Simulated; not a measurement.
# Y3In3Au3, a composed functional: a self-consistent calculation at fixed positions

Program: an electronic-structure code (development build), plane waves with its own PAW datasets. The cell is disordered. It was generated, and needn't be a real material.

## Input

Lengths are in Å, energies in eV and positions fractional. Keys for the starting density, mixing and convergence are left out.

```yaml
crystal:
  lattice:
    - [6.051264, 0.700149, -0.284016]
    - [0.255617, 5.621442, 1.978725]
    - [-0.558467, -0.286472, 6.046723]
  atoms:
    - { symbol: "Y", position: [0.930142, 0.823669, 0.498482] }
    - { symbol: "Y", position: [0.410807, 0.021856, 0.551663] }
    - { symbol: "Y", position: [0.479292, 0.82361, 0.115709] }
    - { symbol: In, position: [0.442687, 0.50719, 0.577125] }
    - { symbol: In, position: [0.148216, 0.450474, 0.178879] }
    - { symbol: In, position: [0.115886, 0.310242, 0.766595] }
    - { symbol: Au, position: [0.898886, 0.958805, 0.924162] }
    - { symbol: Au, position: [0.801583, 0.345211, 0.402199] }
    - { symbol: Au, position: [0.759189, 0.381691, 0.958651] }
kpoints:
  mp_grid: { grid: [3, 3, 3], shift: [0.0, 0.5, 0.0] }
magnetization:
  spin_polarized: false
scf:
  occupations: { method: fermi_dirac }
  lower_state_search: "off"
hamiltonian:
  pseudopotentials: { kind: paw }
  xc:
    exchange: { pbe: { weight: 1.0, kappa: 0.495, mu: 0.2635 } }
    correlation: lda
basis:
  ecutwfc: 420
```

## Result

- Free energy: -68619.5980 eV per cell, -7624.3998 eV per atom (its zero depends on the PAW datasets)
- Energy extrapolated to zero smearing: -68619.4913 eV per cell
- Valence electrons: 129
- k-points at the start of the run: 14
- Spin: not polarised

Electrons near each atom are the smooth valence density's integral over a sphere (radii in Å: Y 1.40, In 1.40, Au 1.40). The spheres may overlap, only waves up to 11 Å⁻¹ are summed, and the values aren't ionic charges.

| Atom | Electrons |
|---|---|
| Y 1 | 8.94 |
| Y 2 | 9.08 |
| Y 3 | 8.95 |
| In 4 | 11.83 |
| In 5 | 11.68 |
| In 6 | 11.87 |
| Au 7 | 17.98 |
| Au 8 | 18.08 |
| Au 9 | 18.07 |

Long-wave Fourier components of the smooth valence density, as its integral over the cell times exp(-iG·r), in electrons:

| h k l | d, Å | Re | Im |
|---|---|---|---|
| 1 0 0 | 5.932 | 15.9 | 20.1 |
| 0 0 1 | 5.726 | 2.93 | 5.38 |
| 0 1 0 | 5.625 | -14.6 | -19.3 |
| 0 1 1 | 4.820 | 10.6 | 9.79 |
| 1 0 -1 | 4.578 | 11.2 | 6.16 |
| 1 1 0 | 4.520 | 11.6 | -10.3 |
| 1 0 1 | 3.776 | 14.0 | 12.2 |
| 1 -1 0 | 3.750 | -5.45 | 9.36 |
| 1 -1 -1 | 3.744 | 0.86 | -9.63 |
| 1 1 1 | 3.737 | -2.62 | 2.54 |
| 0 1 -1 | 3.510 | 1.43 | -7.65 |
| 1 1 -1 | 3.385 | 5.57 | -3.87 |
| 2 0 0 | 2.966 | -2.63 | 19.8 |
| 0 1 2 | 2.943 | 20.8 | 9.37 |

This state isn't known to be the ground state.
